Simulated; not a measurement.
# Ce4Dy4O8, PBE: a self-consistent calculation at fixed positions

Program: an electronic-structure code (development build), plane waves with its own PAW datasets. The cell is a known structure type with other elements put in, then strained and with its atoms displaced. It was generated, and needn't be a real material.

## Input

Lengths are in Å, energies in eV and positions fractional. Keys for the starting density, mixing and convergence are left out.

```yaml
crystal:
  lattice:
    - [6.929715, -0.168078, -0.005523]
    - [-0.166861, 6.82619, 0.027945]
    - [-3.433997, 0.108075, 6.094548]
  atoms:
    - { symbol: Ce, position: [0.252468, 0.618614, 0.003635] }
    - { symbol: Ce, position: [0.743303, 0.112834, 0.489176] }
    - { symbol: Ce, position: [0.755024, 0.377839, 0.000465] }
    - { symbol: Ce, position: [0.231682, 0.876609, 0.492326] }
    - { symbol: Dy, position: [0.250373, 0.12253, 0.998626] }
    - { symbol: Dy, position: [0.74506, 0.63069, 0.491359] }
    - { symbol: Dy, position: [0.739661, 0.874636, 0.991415] }
    - { symbol: Dy, position: [0.257736, 0.378043, 0.523957] }
    - { symbol: O, position: [0.991346, 0.14374, 0.209621] }
    - { symbol: O, position: [0.984724, 0.640467, 0.286243] }
    - { symbol: O, position: [0.006579, 0.844877, 0.80046] }
    - { symbol: O, position: [0.027966, 0.35072, 0.725636] }
    - { symbol: O, position: [0.448354, 0.109795, 0.74883] }
    - { symbol: O, position: [0.548552, 0.603503, 0.747288] }
    - { symbol: O, position: [0.526606, 0.92309, 0.225833] }
    - { symbol: O, position: [0.443199, 0.390351, 0.251468] }
kpoints:
  mp_grid: { grid: [3, 3, 3], shift: [0.5, 0.5, 0.0] }
magnetization:
  spin_polarized: false
scf:
  occupations: { method: fermi_dirac }
  lower_state_search: "off"
hamiltonian:
  pseudopotentials: { kind: paw }
  xc: pbe
basis:
  ecutwfc: 420
```

## Result

- Free energy: -73270.2859 eV per cell, -4579.3929 eV per atom (its zero depends on the PAW datasets)
- Energy extrapolated to zero smearing: -73268.5336 eV per cell
- Valence electrons: 176
- k-points at the start of the run: 14
- Spin: not polarised

Electrons near each atom are the smooth valence density's integral over a sphere (radii in Å: Ce 1.40, Dy 1.40, O 0.95). The spheres may overlap, only waves up to 11 Å⁻¹ are summed, and the values aren't ionic charges.

| Atom | Electrons |
|---|---|
| Ce 1 | 9.49 |
| Ce 2 | 9.49 |
| Ce 3 | 9.47 |
| Ce 4 | 9.46 |
| Dy 5 | 18.01 |
| Dy 6 | 17.92 |
| Dy 7 | 17.94 |
| Dy 8 | 17.95 |
| O 9 | 5.60 |
| O 10 | 5.62 |
| O 11 | 5.61 |
| O 12 | 5.60 |
| O 13 | 5.61 |
| O 14 | 5.62 |
| O 15 | 5.67 |
| O 16 | 5.61 |

Long-wave Fourier components of the smooth valence density, as its integral over the cell times exp(-iG·r), in electrons:

| h k l | d, Å | Re | Im |
|---|---|---|---|
| 0 1 0 | 6.820 | 0.81 | 0.13 |
| 0 0 1 | 6.092 | 1.93 | 1.51 |
| 1 0 0 | 6.031 | -0.86 | -1.49 |
| 1 0 -1 | 6.008 | -3.80 | 0.09 |
| 1 -1 -1 | 4.615 | -1.75 | -2.70 |
| 1 -1 0 | 4.607 | 28.3 | -0.18 |
| 0 1 1 | 4.562 | 27.3 | -2.43 |
| 0 1 -1 | 4.525 | 25.2 | 1.15 |
| 1 1 0 | 4.434 | -29.0 | 1.82 |
| 1 1 -1 | 4.408 | -1.41 | -0.55 |
| 1 0 1 | 3.510 | 3.36 | -0.24 |
| 1 0 -2 | 3.496 | 7.14 | -1.11 |
| 2 0 -1 | 3.462 | -3.52 | 1.85 |
| 0 2 0 | 3.410 | 2.12 | -0.90 |

This state isn't known to be the ground state.
